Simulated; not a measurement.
# PbMnO6, PBE +U: a self-consistent calculation at fixed positions

Program: an electronic-structure code (development build), plane waves with its own PAW datasets. The cell is a known structure type with other elements put in, at an estimated volume. It was generated, and needn't be a real material.

## Input

Lengths are in Å, energies in eV and positions fractional. Keys for the starting density, mixing and convergence are left out.

```yaml
crystal:
  lattice:
    - [2.630029, 4.555336, 0.0]
    - [-2.630029, 4.555336, 0.0]
    - [0.0, -3.036891, 4.581403]
  atoms:
    - { symbol: Pb, position: [0.0, 0.0, 0.0] }
    - { symbol: Mn, position: [0.5, 0.5, 0.5] }
    - { symbol: O, position: [0.421, 0.809, 0.249] }
    - { symbol: O, position: [0.019, 0.421, 0.249] }
    - { symbol: O, position: [0.809, 0.019, 0.249] }
    - { symbol: O, position: [0.579, 0.191, 0.751] }
    - { symbol: O, position: [0.981, 0.579, 0.751] }
    - { symbol: O, position: [0.191, 0.981, 0.751] }
kpoints:
  mp_grid: { grid: [4, 4, 4], shift: [0.0, 0.0, 0.5] }
magnetization:
  spin_polarized: false
scf:
  occupations: { method: fermi_dirac, width: 0.0141 }
  lower_state_search: "off"
hamiltonian:
  pseudopotentials: { kind: paw }
  xc: pbe
  hubbard:
    projectors: all-electron-ortho-atomic
    sites: [{ species: Mn, l: d, u: 6.69, j: 0.67 }]
basis:
  ecutwfc: 420
```

## Result

- Free energy: -19183.3936 eV per cell, -2397.9242 eV per atom (its zero depends on the PAW datasets)
- Energy extrapolated to zero smearing: -19183.3884 eV per cell
- Valence electrons: 65
- k-points at the start of the run: 12
- Spin: not polarised

Electrons near each atom are the smooth valence density's integral over a sphere (radii in Å: Pb 1.40, Mn 1.40, O 0.95). The spheres may overlap, only waves up to 11 Å⁻¹ are summed, and the values aren't ionic charges.

| Atom | Electrons |
|---|---|
| Pb 1 | 12.97 |
| Mn 2 | 13.48 |
| O 3 | 5.41 |
| O 4 | 5.41 |
| O 5 | 5.41 |
| O 6 | 5.41 |
| O 7 | 5.41 |
| O 8 | 5.41 |

Eigenvalues of the Hubbard occupation matrices (for one spin):

- Mn 2 3d: 0.04 0.26 0.26 0.99 0.99

Long-wave Fourier components of the smooth valence density, as its integral over the cell times exp(-iG·r), in electrons:

| h k l | d, Å | Re | Im |
|---|---|---|---|
| 0 0 1 | 4.581 | -1.92 | 0.00 |
| 0 1 0 | 4.324 | 2.75 | 0.00 |
| 1 0 0 | 4.324 | 2.75 | 0.00 |
| 1 1 -1 | 4.324 | 2.75 | 0.00 |
| 0 1 -1 | 3.797 | 17.0 | 0.00 |
| 1 1 0 | 3.797 | 17.0 | 0.00 |
| 1 0 -1 | 3.797 | 17.0 | 0.00 |
| 0 1 1 | 2.743 | 19.2 | 0.00 |
| 1 0 1 | 2.743 | 19.2 | 0.00 |
| 1 1 -2 | 2.743 | 19.2 | 0.00 |
| 1 2 -1 | 2.630 | 5.18 | 0.00 |
| 1 -1 0 | 2.630 | 5.18 | 0.00 |
| 2 1 -1 | 2.630 | 5.18 | 0.00 |
| 1 1 1 | 2.353 | -6.65 | 0.00 |

This state isn't known to be the ground state.
